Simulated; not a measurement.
# Lu2Te2O2, r2SCAN: a self-consistent calculation at fixed positions

Program: an electronic-structure code (development build), plane waves with its own PAW datasets. The cell is a known structure type with other elements put in, at an estimated volume, with no exact symmetry. It was generated, and needn't be a real material.

## Input

Lengths are in Å, energies in eV and positions fractional. Keys for the starting density, mixing and convergence are left out.

```yaml
crystal:
  lattice:
    - [3.86408578, 0.04222381, -0.07375038]
    - [0.04222381, 3.98457188, 0.04700781]
    - [-0.13485904, 0.08595956, 7.32818907]
  atoms:
    - { symbol: Lu, position: [0.214534, 0.249959, 0.178416] }
    - { symbol: Lu, position: [0.728364, 0.75316, 0.820128] }
    - { symbol: Te, position: [0.264862, 0.259209, 0.648672] }
    - { symbol: Te, position: [0.7553, 0.739194, 0.373445] }
    - { symbol: O, position: [0.768309, 0.239875, 0.015296] }
    - { symbol: O, position: [0.248878, 0.800168, 0.015099] }
kpoints:
  mp_grid: { grid: [5, 5, 3], shift: [0.5, 0.0, 0.0] }
magnetization:
  spin_polarized: false
scf:
  occupations: { method: methfessel_paxton, width: 0.0171 }
  lower_state_search: "off"
hamiltonian:
  pseudopotentials: { kind: paw }
  xc: r2scan
basis:
  ecutwfc: 500
```

## Result

- Free energy: -44621.5125 eV per cell, -7436.9188 eV per atom (its zero depends on the PAW datasets)
- Energy extrapolated to zero smearing: -44621.5125 eV per cell
- Valence electrons: 94
- k-points at the start of the run: 38
- Spin: not polarised

Electrons near each atom are the smooth valence density's integral over a sphere (radii in Å: Lu 1.40, Te 1.40, O 0.95). The spheres may overlap, only waves up to 11 Å⁻¹ are summed, and the values aren't ionic charges.

| Atom | Electrons |
|---|---|
| Lu 1 | 23.03 |
| Lu 2 | 22.82 |
| Te 3 | 14.21 |
| Te 4 | 14.17 |
| O 5 | 5.70 |
| O 6 | 5.67 |

Long-wave Fourier components of the smooth valence density, as its integral over the cell times exp(-iG·r), in electrons:

| h k l | d, Å | Re | Im |
|---|---|---|---|
| 0 0 1 | 7.323 | 12.8 | 0.27 |
| 0 1 0 | 3.983 | 0.88 | -0.27 |
| 1 0 0 | 3.861 | 1.60 | 0.31 |
| 0 0 2 | 3.661 | -17.4 | -1.72 |
| 0 1 1 | 3.535 | -14.7 | -1.34 |
| 1 0 -1 | 3.470 | 18.6 | 5.88 |
| 0 1 -1 | 3.464 | 20.3 | -1.69 |
| 1 0 1 | 3.364 | -15.1 | -8.17 |
| 1 1 0 | 2.804 | -41.4 | -6.10 |
| 1 -1 0 | 2.742 | 40.8 | 4.36 |
| 0 1 2 | 2.728 | -40.5 | 1.78 |
| 1 0 -2 | 2.709 | 41.2 | 5.48 |
| 0 1 -2 | 2.664 | 42.8 | 2.09 |
| 1 1 -1 | 2.627 | 8.12 | -2.57 |

This state isn't known to be the ground state.
